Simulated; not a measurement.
# Si2S2Se2, PBE: a self-consistent calculation at fixed positions

Program: an electronic-structure code (development build), plane waves with its own PAW datasets. The cell is a known structure type with other elements put in, then strained and with its atoms displaced. It was generated, and needn't be a real material.

## Input

Lengths are in Å, energies in eV and positions fractional. Keys for the starting density, mixing and convergence are left out.

```yaml
crystal:
  lattice:
    - [3.594889, 0.027631, -0.087708]
    - [0.027631, 3.600029, 0.035483]
    - [-0.199336, 0.080643, 7.926915]
  atoms:
    - { symbol: Si, position: [0.999007, 0.985842, 0.998618] }
    - { symbol: Si, position: [0.483965, 0.494954, 0.990433] }
    - { symbol: S, position: [0.000485, 0.49313, 0.616875] }
    - { symbol: S, position: [0.505286, 0.979489, 0.388667] }
    - { symbol: Se, position: [0.001294, 0.490667, 0.267478] }
    - { symbol: Se, position: [0.499581, 0.995342, 0.727437] }
kpoints:
  mp_grid: { grid: [5, 5, 3], shift: [0.5, 0.0, 0.0] }
magnetization:
  spin_polarized: false
scf:
  occupations: { method: fermi_dirac }
  lower_state_search: "off"
hamiltonian:
  pseudopotentials: { kind: paw }
  xc: pbe
basis:
  ecutwfc: 420
```

## Result

- Free energy: -14009.9495 eV per cell, -2334.9916 eV per atom (its zero depends on the PAW datasets)
- Energy extrapolated to zero smearing: -14009.9016 eV per cell
- Valence electrons: 52
- k-points at the start of the run: 38
- Spin: not polarised

Electrons near each atom are the smooth valence density's integral over a sphere (radii in Å: Si 1.40, S 1.32, Se 1.40). The spheres may overlap, only waves up to 11 Å⁻¹ are summed, and the values aren't ionic charges.

| Atom | Electrons |
|---|---|
| Si 1 | 3.30 |
| Si 2 | 3.30 |
| S 3 | 5.14 |
| S 4 | 5.12 |
| Se 5 | 14.82 |
| Se 6 | 14.87 |

Long-wave Fourier components of the smooth valence density, as its integral over the cell times exp(-iG·r), in electrons:

| h k l | d, Å | Re | Im |
|---|---|---|---|
| 0 0 1 | 7.918 | -5.15 | 0.30 |
| 0 0 2 | 3.959 | -19.4 | -0.54 |
| 0 1 0 | 3.599 | -0.03 | 0.03 |
| 1 0 0 | 3.591 | 0.03 | -0.17 |
| 1 0 -1 | 3.333 | 0.42 | 18.6 |
| 0 1 1 | 3.302 | -1.08 | 18.5 |
| 0 1 -1 | 3.251 | 0.26 | -18.6 |
| 1 0 1 | 3.211 | 0.44 | -18.7 |
| 1 0 -2 | 2.728 | -0.24 | -0.63 |
| 0 1 2 | 2.691 | 0.14 | -0.53 |
| 0 0 3 | 2.639 | 10.8 | 0.37 |
| 0 1 -2 | 2.636 | 0.41 | 1.37 |
| 1 0 2 | 2.596 | -0.33 | 0.95 |
| 1 1 0 | 2.563 | -21.9 | -0.92 |

This state isn't known to be the ground state.
